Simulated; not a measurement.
# Si2Ag2Sr, PBE: a self-consistent calculation at fixed positions

Program: an electronic-structure code (development build), plane waves with its own PAW datasets. The cell matches entry 7209362 of the Crystallography Open Database, at 0.989 times its volume per atom.

## Input

Lengths are in Å, energies in eV and positions fractional. Keys for the starting density, mixing and convergence are left out.

```yaml
crystal:
  lattice:
    - [0.0, 4.364016, 0.0]
    - [4.364016, 0.0, 0.0]
    - [2.182008, 2.182008, -5.220878]
  atoms:
    - { symbol: Si, position: [0.389, 0.389, 0.222] }
    - { symbol: Si, position: [0.611, 0.611, 0.778] }
    - { symbol: Ag, position: [0.75, 0.25, 0.5] }
    - { symbol: Ag, position: [0.25, 0.75, 0.5] }
    - { symbol: Sr, position: [0.0, 0.0, 0.0] }
kpoints:
  mp_grid: { grid: [5, 5, 4], shift: [0.5, 0.5, 0.5] }
magnetization:
  spin_polarized: false
scf:
  occupations: { method: fermi_dirac }
  lower_state_search: "off"
hamiltonian:
  pseudopotentials: { kind: paw }
  xc: pbe
basis:
  ecutwfc: 420
```

## Result

- Free energy: -19998.4593 eV per cell, -3999.6919 eV per atom (its zero depends on the PAW datasets)
- Energy extrapolated to zero smearing: -19998.4288 eV per cell
- Valence electrons: 56
- k-points at the start of the run: 30
- Spin: not polarised

Electrons near each atom are the smooth valence density's integral over a sphere (radii in Å: Si 1.40, Ag 1.40, Sr 1.40). The spheres may overlap, only waves up to 11 Å⁻¹ are summed, and the values aren't ionic charges.

| Atom | Electrons |
|---|---|
| Si 1 | 3.41 |
| Si 2 | 3.41 |
| Ag 3 | 18.20 |
| Ag 4 | 18.20 |
| Sr 5 | 8.08 |

Long-wave Fourier components of the smooth valence density, as its integral over the cell times exp(-iG·r), in electrons:

| h k l | d, Å | Re | Im |
|---|---|---|---|
| 0 0 1 | 5.221 | -24.5 | 0.00 |
| 0 1 0 | 4.027 | 3.11 | 0.00 |
| 0 1 1 | 4.027 | 3.11 | 0.00 |
| 1 0 0 | 4.027 | 3.11 | 0.00 |
| 1 0 1 | 4.027 | 3.11 | 0.00 |
| 1 1 1 | 3.086 | -18.7 | 0.00 |
| 1 -1 0 | 3.086 | -18.7 | 0.00 |
| 0 1 2 | 2.721 | 4.78 | 0.00 |
| 0 1 -1 | 2.721 | 4.78 | 0.00 |
| 1 0 2 | 2.721 | 4.78 | 0.00 |
| 1 0 -1 | 2.721 | 4.78 | 0.00 |
| 1 1 0 | 2.656 | 27.0 | 0.00 |
| 1 1 2 | 2.656 | 27.0 | 0.00 |
| 1 -1 1 | 2.656 | 27.0 | 0.00 |

This state isn't known to be the ground state.
